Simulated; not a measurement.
# Li16F15N, PBE: a self-consistent calculation at fixed positions

Program: an electronic-structure code (development build), plane waves with its own PAW datasets. The cell is a crystal's, with a point defect. It was generated, and needn't be a real material.

## Input

Lengths are in Å, energies in eV and positions fractional. Keys for the starting density, mixing and convergence are left out.

```yaml
crystal:
  lattice:
    - [-4.06360682, 4.06360682, 4.06360682]
    - [4.06360682, -4.06360682, 4.06360682]
    - [4.06360682, 4.06360682, -4.06360682]
  atoms:
    - { symbol: Li, position: [0.990599923, 0.990599923, 0.0] }
    - { symbol: Li, position: [0.990599923, 0.25, 0.740599923] }
    - { symbol: Li, position: [0.0, 0.5, 0.5] }
    - { symbol: Li, position: [0.0, 0.75, 0.25] }
    - { symbol: Li, position: [0.25, 0.990599923, 0.740599923] }
    - { symbol: Li, position: [0.25, 0.25, 0.5] }
    - { symbol: Li, position: [0.25, 0.509400077, 0.259400077] }
    - { symbol: Li, position: [0.25, 0.75, 0.0] }
    - { symbol: Li, position: [0.5, 0.0, 0.5] }
    - { symbol: Li, position: [0.509400077, 0.25, 0.259400077] }
    - { symbol: Li, position: [0.509400077, 0.509400077, 0.0] }
    - { symbol: Li, position: [0.5, 0.75, 0.75] }
    - { symbol: Li, position: [0.75, 0.0, 0.25] }
    - { symbol: Li, position: [0.75, 0.25, 0.0] }
    - { symbol: Li, position: [0.75, 0.5, 0.75] }
    - { symbol: Li, position: [0.75, 0.75, 0.5] }
    - { symbol: F, position: [0.5, 0.5, 0.5] }
    - { symbol: F, position: [0.5, 0.75, 0.25] }
    - { symbol: F, position: [0.5, 0.0, 0.0] }
    - { symbol: F, position: [0.5, 0.25, 0.75] }
    - { symbol: F, position: [0.75, 0.5, 0.25] }
    - { symbol: F, position: [0.75, 0.75, 0.0] }
    - { symbol: F, position: [0.75, 0.0, 0.75] }
    - { symbol: F, position: [0.75, 0.25, 0.5] }
    - { symbol: F, position: [0.0, 0.5, 0.0] }
    - { symbol: F, position: [0.0, 0.75, 0.75] }
    - { symbol: F, position: [0.0, 0.0, 0.5] }
    - { symbol: F, position: [0.0, 0.25, 0.25] }
    - { symbol: F, position: [0.25, 0.5, 0.75] }
    - { symbol: F, position: [0.25, 0.75, 0.5] }
    - { symbol: F, position: [0.25, 0.0, 0.25] }
    - { symbol: "N", position: [0.25, 0.25, 0.0], spin: 2.0 }
kpoints:
  mp_grid: { grid: [3, 3, 3], shift: [0.0, 0.0, 0.0] }
magnetization:
  spin_polarized: true
scf:
  occupations: { method: fermi_dirac }
hamiltonian:
  pseudopotentials: { kind: paw }
  xc: pbe
basis:
  ecutwfc: 420
```

## Result

- Free energy: -15828.1196 eV per cell, -494.6287 eV per atom (its zero depends on the PAW datasets)
- Energy extrapolated to zero smearing: -15828.1019 eV per cell
- Valence electrons: 158
- k-points at the start of the run: 14 (the crystal's symmetry wasn't imposed)
- Spin: collinear
- Total spin moment of the cell: about 2.0 μB

Electrons near each atom are the smooth valence density's integral over a sphere (radii in Å: Li 1.40, F 0.96, N 1.02). The spheres may overlap, only waves up to 11 Å⁻¹ are summed, and the values aren't ionic charges. The spin moments are the program's own, from other spheres that don't overlap.

| Atom | Electrons | Spin moment, μB |
|---|---|---|
| Li 1 | 3.63 | 0.00 |
| Li 2 | 3.56 | 0.01 |
| Li 3 | 3.51 | 0.00 |
| Li 4 | 3.50 | 0.00 |
| Li 5 | 3.56 | 0.01 |
| Li 6 | 3.50 | 0.00 |
| Li 7 | 3.56 | 0.01 |
| Li 8 | 3.50 | 0.00 |
| Li 9 | 3.51 | 0.00 |
| Li 10 | 3.56 | 0.01 |
| Li 11 | 3.63 | 0.00 |
| Li 12 | 3.50 | 0.00 |
| Li 13 | 3.50 | 0.00 |
| Li 14 | 3.50 | 0.00 |
| Li 15 | 3.50 | 0.00 |
| Li 16 | 3.50 | 0.00 |
| F 17 | 6.75 | 0.01 |
| F 18 | 6.75 | 0.01 |
| F 19 | 6.75 | 0.01 |
| F 20 | 6.75 | 0.01 |
| F 21 | 6.75 | 0.01 |
| F 22 | 6.76 | 0.00 |
| F 23 | 6.75 | 0.01 |
| F 24 | 6.76 | 0.00 |
| F 25 | 6.75 | 0.01 |
| F 26 | 6.75 | 0.01 |
| F 27 | 6.75 | 0.01 |
| F 28 | 6.75 | 0.01 |
| F 29 | 6.75 | 0.01 |
| F 30 | 6.76 | 0.00 |
| F 31 | 6.75 | 0.01 |
| N 32 | 4.48 | 1.37 |

Long-wave Fourier components of the smooth valence density, as its integral over the cell times exp(-iG·r), in electrons:

| h k l | d, Å | Re | Im |
|---|---|---|---|
| 0 0 1 | 5.747 | -2.58 | 0.00 |
| 0 1 0 | 5.747 | 0.00 | 2.62 |
| 0 1 -1 | 5.747 | 0.00 | 2.62 |
| 1 0 0 | 5.747 | 0.00 | 2.62 |
| 1 0 -1 | 5.747 | 0.00 | 2.62 |
| 1 -1 0 | 5.747 | -2.58 | 0.00 |
| 1 1 -1 | 4.064 | 2.27 | 0.00 |
| 1 -1 1 | 4.064 | -2.01 | 0.00 |
| 1 -1 -1 | 4.064 | -2.01 | 0.00 |
| 0 1 1 | 3.318 | 0.00 | 2.53 |
| 0 1 -2 | 3.318 | 0.00 | 2.53 |
| 0 2 -1 | 3.318 | 2.67 | 0.00 |
| 1 0 1 | 3.318 | 0.00 | 2.53 |
| 1 0 -2 | 3.318 | 0.00 | 2.53 |

This state isn't known to be the ground state.
